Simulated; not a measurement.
# Cd4Er2, PBE: a self-consistent calculation at fixed positions

Program: an electronic-structure code (development build), plane waves with its own PAW datasets. The cell is a known structure type with other elements put in, then strained and with its atoms displaced. It was generated, and needn't be a real material.

## Input

Lengths are in Å, energies in eV and positions fractional. Keys for the starting density, mixing and convergence are left out.

```yaml
crystal:
  lattice:
    - [0.18567, 4.242949, 4.358924]
    - [4.243387, 0.103298, 4.441296]
    - [4.246216, 4.32815, 0.100469]
  atoms:
    - { symbol: Cd, position: [0.583089, 0.624785, 0.633212] }
    - { symbol: Cd, position: [0.114718, 0.589782, 0.659299] }
    - { symbol: Cd, position: [0.610544, 0.636753, 0.135634] }
    - { symbol: Cd, position: [0.603162, 0.135984, 0.618419] }
    - { symbol: Er, position: [0.004236, 0.006188, 0.013548] }
    - { symbol: Er, position: [0.230158, 0.238344, 0.265156] }
kpoints:
  mp_grid: { grid: [4, 4, 4], shift: [0.5, 0.5, 0.0] }
magnetization:
  spin_polarized: false
scf:
  occupations: { method: fermi_dirac }
  lower_state_search: "off"
hamiltonian:
  pseudopotentials: { kind: paw }
  xc: pbe
basis:
  ecutwfc: 420
```

## Result

- Free energy: -57191.8351 eV per cell, -9531.9725 eV per atom (its zero depends on the PAW datasets)
- Energy extrapolated to zero smearing: -57191.2532 eV per cell
- Valence electrons: 124
- k-points at the start of the run: 32
- Spin: not polarised

Electrons near each atom are the smooth valence density's integral over a sphere (radii in Å: Cd 1.40, Er 1.40). The spheres may overlap, only waves up to 11 Å⁻¹ are summed, and the values aren't ionic charges.

| Atom | Electrons |
|---|---|
| Cd 1 | 18.78 |
| Cd 2 | 18.82 |
| Cd 3 | 18.80 |
| Cd 4 | 18.80 |
| Er 5 | 19.93 |
| Er 6 | 19.93 |

Long-wave Fourier components of the smooth valence density, as the integral over the cell of the density times exp(-iG·r), in electrons:

| h k l | d, Å | Re | Im |
|---|---|---|---|
| 1 1 1 | 5.051 | -9.05 | -7.84 |
| 0 0 1 | 4.895 | -5.38 | 5.89 |
| 0 1 0 | 4.885 | -6.70 | 2.18 |
| 1 0 0 | 4.760 | -7.94 | -0.24 |
| 1 1 0 | 4.347 | -0.88 | -4.76 |
| 1 0 1 | 4.231 | 8.21 | -2.04 |
| 0 1 1 | 4.146 | 1.84 | -1.91 |
| 1 2 1 | 3.067 | 28.6 | -1.42 |
| 2 1 1 | 3.036 | 29.8 | -3.48 |
| 1 1 2 | 3.030 | 28.8 | -3.83 |
| 0 1 -1 | 3.028 | 27.8 | 11.2 |
| 1 0 -1 | 2.938 | 28.2 | 3.57 |
| 1 -1 0 | 2.897 | 28.2 | 5.83 |
| 2 2 1 | 2.649 | 41.5 | -22.5 |

This state isn't known to be the ground state. Spin polarisation was switched off, and a magnetic state may lie much lower.
